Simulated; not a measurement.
# Te, HSE06 with spin-orbit coupling: a self-consistent calculation at fixed positions

Program: an electronic-structure code (development build), plane waves with its own PAW datasets. The cell is a known structure type with other elements put in, at an estimated volume. It was generated, and needn't be a real material.

## Input

Lengths are in Å, energies in eV and positions fractional. Keys for the starting density, mixing and convergence are left out.

```yaml
crystal:
  lattice:
    - [-2.08056, 2.08056, 2.08056]
    - [2.08056, -2.08056, 2.08056]
    - [2.08056, 2.08056, -2.08056]
  atoms:
    - { symbol: Te, position: [0.0, 0.0, 0.0] }
kpoints:
  mp_grid: { grid: [4, 4, 4], shift: [0, 0, 0] }
magnetization:
  noncollinear: true
  spin_orbit: true
scf:
  occupations: { method: fermi_dirac }
hamiltonian:
  pseudopotentials: { kind: paw_fr }
  xc: hse06
basis:
  ecutwfc: 420
```

## Result

The hybrid ran on the mesh above. Its free energy and density were then corrected to a 6×6×6 mesh, by adding the change that a PBE run showed between the two meshes.

- Free energy: -6981.5944 eV per cell, -6981.5944 eV per atom (its zero depends on the PAW datasets)
- Valence electrons: 16
- k-points at the start of the run: 8
- Spin: spinor wavefunctions, with every site's spin moment under 0.01 μB

Electrons near each atom are the smooth valence density's integral over a sphere (radii in Å: Te 1.40). The spheres may overlap, only waves up to 11 Å⁻¹ are summed, and the values aren't ionic charges.

| Atom | Electrons |
|---|---|
| Te 1 | 13.78 |

Long-wave Fourier components of the smooth valence density, as its integral over the cell times exp(-iG·r), in electrons:

| h k l | d, Å | Re | Im |
|---|---|---|---|
| 0 0 1 | 2.942 | 9.13 | 0.00 |
| 0 1 0 | 2.942 | 9.13 | 0.00 |
| 0 1 -1 | 2.942 | 9.13 | 0.00 |
| 1 0 0 | 2.942 | 9.13 | 0.00 |
| 1 0 -1 | 2.942 | 9.13 | 0.00 |
| 1 -1 0 | 2.942 | 9.13 | 0.00 |
| 1 1 -1 | 2.081 | 6.28 | 0.00 |
| 1 -1 1 | 2.081 | 6.28 | 0.00 |
| 1 -1 -1 | 2.081 | 6.28 | 0.00 |
| 0 1 1 | 1.699 | 4.78 | 0.00 |
| 0 1 -2 | 1.699 | 4.78 | 0.00 |
| 1 0 1 | 1.699 | 4.78 | 0.00 |
| 1 0 -2 | 1.699 | 4.78 | 0.00 |
| 1 -2 0 | 1.699 | 4.78 | 0.00 |

This state isn't known to be the ground state.
